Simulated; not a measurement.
# EuCu2S4K2, LDA with on-site exact exchange: a self-consistent calculation at fixed positions

Program: an electronic-structure code (development build), plane waves with its own PAW datasets. The cell is a known structure type with other elements put in, at an estimated volume. It was generated, and needn't be a real material.

## Input

Lengths are in Å, energies in eV and positions fractional. Keys for the starting density, mixing and convergence are left out.

```yaml
crystal:
  lattice:
    - [0.0, 4.0323743, 0.0]
    - [7.27249562, -2.01618665, 0.0]
    - [2.58547686, 0.0, -7.12327051]
  atoms:
    - { symbol: Eu, position: [0.0, 0.0, 0.0], spin: -7.0 }
    - { symbol: Cu, position: [0.31887, 0.63774, 0.9888], spin: 1.0 }
    - { symbol: Cu, position: [0.68113, 0.36226, 0.0112], spin: 1.0 }
    - { symbol: S, position: [0.4791, 0.9582, 0.7604] }
    - { symbol: S, position: [0.5209, 0.0418, 0.2396] }
    - { symbol: K, position: [0.13822, 0.27644, 0.4352] }
    - { symbol: K, position: [0.86178, 0.72356, 0.5648] }
    - { symbol: S, position: [0.2022, 0.4044, 0.8228] }
    - { symbol: S, position: [0.7978, 0.5956, 0.1772] }
kpoints:
  mp_grid: { grid: [5, 3, 3], shift: [0.5, 0.5, 0.5] }
magnetization:
  spin_polarized: true
scf:
  occupations: { method: fermi_dirac, width: 0.0777 }
hamiltonian:
  pseudopotentials: { kind: paw }
  xc: lda
  hubbard:
    projectors: all-electron-ortho-atomic
    sites:
      - { species: Cu, l: d, exx: { coeff: 0.28 } }
      - { species: Eu, l: f, exx: { coeff: 0.15 } }
basis:
  ecutwfc: 420
```

## Result

- Free energy: -28131.3205 eV per cell, -3125.7023 eV per atom (its zero depends on the PAW datasets)
- Energy extrapolated to zero smearing: -28131.2734 eV per cell
- Valence electrons: 97
- k-points at the start of the run: 23
- Spin: collinear
- Total spin moment of the cell: about -5.7 μB

Electrons near each atom are the smooth valence density's integral over a sphere (radii in Å: Eu 1.40, Cu 1.40, S 1.32, K 1.40). The spheres may overlap, only waves up to 11 Å⁻¹ are summed, and the values aren't ionic charges. The spin moments are the program's own, from other spheres that don't overlap.

| Atom | Electrons | Spin moment, μB |
|---|---|---|
| Eu 1 | 14.65 | -6.01 |
| Cu 2 | 18.55 | 0.04 |
| Cu 3 | 18.55 | 0.04 |
| S 4 | 5.29 | 0.06 |
| S 5 | 5.29 | 0.06 |
| K 6 | 7.84 | 0.00 |
| K 7 | 7.84 | 0.00 |
| S 8 | 5.30 | 0.05 |
| S 9 | 5.30 | 0.05 |

Long-wave Fourier components of the smooth valence density, as its integral over the cell times exp(-iG·r), in electrons:

| h k l | d, Å | Re | Im |
|---|---|---|---|
| 0 0 1 | 7.123 | 41.7 | 0.00 |
| 0 1 0 | 6.836 | -9.44 | 0.00 |
| 0 1 1 | 6.075 | -14.6 | 0.00 |
| 0 1 -1 | 4.259 | -4.69 | 0.00 |
| 1 0 0 | 3.868 | 0.73 | 0.00 |
| 1 -1 0 | 3.868 | 0.73 | 0.00 |
| 0 1 2 | 3.721 | -5.52 | 0.00 |
| 0 2 1 | 3.597 | 12.1 | 0.00 |
| 0 0 2 | 3.562 | 38.7 | 0.00 |
| 1 0 1 | 3.546 | -3.39 | 0.00 |
| 1 -1 -1 | 3.546 | -3.39 | 0.00 |
| 0 2 0 | 3.418 | 3.02 | 0.00 |
| 1 -1 1 | 3.269 | -13.0 | 0.00 |
| 1 0 -1 | 3.269 | -13.1 | 0.00 |

This state isn't known to be the ground state.
